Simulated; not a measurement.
# Se4BiCdCu2, r2SCANh: a self-consistent calculation at fixed positions

Program: an electronic-structure code (development build), plane waves with its own PAW datasets. The cell is a known structure type with other elements put in, at an estimated volume. It was generated, and needn't be a real material.

## Input

Lengths are in Å, energies in eV and positions fractional. Keys for the starting density, mixing and convergence are left out.

```yaml
crystal:
  lattice:
    - [0.0, 5.854595, 0.0]
    - [5.854595, 0.0, 0.0]
    - [2.927298, 2.927298, -5.722373]
  atoms:
    - { symbol: Se, position: [0.39975, 0.39975, 0.7247] }
    - { symbol: Se, position: [0.60025, 0.12445, 0.2753] }
    - { symbol: Se, position: [0.87555, 0.87555, 0.7247] }
    - { symbol: Se, position: [0.12445, 0.60025, 0.2753] }
    - { symbol: Bi, position: [0.5, 0.5, 0.0] }
    - { symbol: Cd, position: [0.0, 0.0, 0.0] }
    - { symbol: Cu, position: [0.75, 0.25, 0.5] }
    - { symbol: Cu, position: [0.25, 0.75, 0.5] }
kpoints:
  mp_grid: { grid: [2, 2, 2], shift: [0, 0, 0] }
magnetization:
  spin_polarized: false
scf:
  occupations: { method: fermi_dirac, width: 0.0445 }
hamiltonian:
  pseudopotentials: { kind: paw }
  xc: r2scanh
basis:
  ecutwfc: 500
```

## Result

The hybrid ran on the mesh above. Its free energy and density were then corrected to a 4×4×3 mesh, by adding the change that an r2SCAN run showed between the two meshes.

- Free energy: -55851.8128 eV per cell, -6981.4766 eV per atom (its zero depends on the PAW datasets)
- Valence electrons: 137
- k-points at the start of the run: 4
- Spin: not polarised

Electrons near each atom are the smooth valence density's integral over a sphere (radii in Å: Se 1.40, Bi 1.40, Cd 1.40, Cu 1.40). The spheres may overlap, only waves up to 11 Å⁻¹ are summed, and the values aren't ionic charges.

| Atom | Electrons |
|---|---|
| Se 1 | 15.21 |
| Se 2 | 15.21 |
| Se 3 | 15.21 |
| Se 4 | 15.21 |
| Bi 5 | 13.04 |
| Cd 6 | 18.68 |
| Cu 7 | 18.57 |
| Cu 8 | 18.57 |

Long-wave Fourier components of the smooth valence density, as its integral over the cell times exp(-iG·r), in electrons:

| h k l | d, Å | Re | Im |
|---|---|---|---|
| 0 0 1 | 5.722 | -14.3 | 0.00 |
| 0 1 0 | 5.212 | 2.81 | 0.00 |
| 0 1 1 | 5.212 | 2.81 | 0.00 |
| 1 0 0 | 5.212 | 2.81 | 0.00 |
| 1 0 1 | 5.212 | 2.81 | 0.00 |
| 1 1 1 | 4.140 | -6.33 | 0.00 |
| 1 -1 0 | 4.140 | -6.32 | 0.00 |
| 1 1 2 | 3.354 | 53.6 | -45.8 |
| 1 1 0 | 3.354 | 53.6 | 45.8 |
| 1 -1 1 | 3.354 | 53.6 | 45.8 |
| 1 -1 -1 | 3.354 | 53.6 | -45.8 |
| 0 1 2 | 3.196 | 8.61 | 0.00 |
| 0 1 -1 | 3.196 | 8.61 | 0.00 |
| 1 0 2 | 3.196 | 8.61 | 0.00 |

This state isn't known to be the ground state.
